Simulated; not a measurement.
# Pt3C, a composed functional: a self-consistent calculation at fixed positions

Program: an electronic-structure code (development build), plane waves with its own PAW datasets. The cell is a known structure type with other elements put in, then strained and with its atoms displaced. It was generated, and needn't be a real material.

## Input

Lengths are in Å, energies in eV and positions fractional. Keys for the starting density, mixing and convergence are left out.

```yaml
crystal:
  lattice:
    - [3.739281, -0.082758, 0.03592]
    - [-0.082758, 3.666723, 0.044038]
    - [0.03592, 0.044038, 3.772422]
  atoms:
    - { symbol: Pt, position: [0.057529, 0.48645, 0.505616] }
    - { symbol: Pt, position: [0.531287, 0.979492, 0.507572] }
    - { symbol: Pt, position: [0.527869, 0.425135, 0.056245] }
    - { symbol: C, position: [0.096027, 0.992367, 0.06651] }
kpoints:
  mp_grid: { grid: [3, 3, 3], shift: [0, 0, 0] }
magnetization:
  spin_polarized: false
scf:
  occupations: { method: fermi_dirac }
hamiltonian:
  pseudopotentials: { kind: paw }
  xc:
    exchange: pbe
    correlation: pbe
    exx: { coeff: 0.385, omega: 0.277 }
basis:
  ecutwfc: 420
```

## Result

The hybrid ran on the mesh above. Its free energy and density were then corrected to a 5×5×5 mesh, by adding the change that a PBE run showed between the two meshes.

- Free energy: -37823.4205 eV per cell, -9455.8551 eV per atom (its zero depends on the PAW datasets)
- Valence electrons: 58
- k-points at the start of the run: 14
- Spin: not polarised

Electrons near each atom are the smooth valence density's integral over a sphere (radii in Å: Pt 1.40, C 1.06). The spheres may overlap, only waves up to 11 Å⁻¹ are summed, and the values aren't ionic charges.

| Atom | Electrons |
|---|---|
| Pt 1 | 17.40 |
| Pt 2 | 17.50 |
| Pt 3 | 17.49 |
| C 4 | 3.25 |

Long-wave Fourier components of the smooth valence density, as its integral over the cell times exp(-iG·r), in electrons:

| h k l | d, Å | Re | Im |
|---|---|---|---|
| 0 0 1 | 3.771 | -11.2 | -4.47 |
| 1 0 0 | 3.736 | -11.0 | -1.30 |
| 0 1 0 | 3.663 | -8.73 | -5.06 |
| 1 0 1 | 2.681 | -6.87 | 4.75 |
| 1 -1 0 | 2.676 | -8.70 | 0.35 |
| 0 1 1 | 2.660 | -7.78 | -2.04 |
| 1 0 -1 | 2.628 | -7.15 | -0.40 |
| 0 1 -1 | 2.596 | -4.66 | -6.60 |
| 1 1 0 | 2.559 | -7.73 | 4.98 |
| 1 -1 -1 | 2.186 | 22.2 | -7.41 |
| 1 -1 1 | 2.179 | 18.0 | -13.3 |
| 1 1 1 | 2.148 | 21.9 | -4.35 |
| 1 1 -1 | 2.088 | 20.1 | 2.27 |
| 0 0 2 | 1.885 | 16.4 | -5.27 |

This state isn't known to be the ground state.
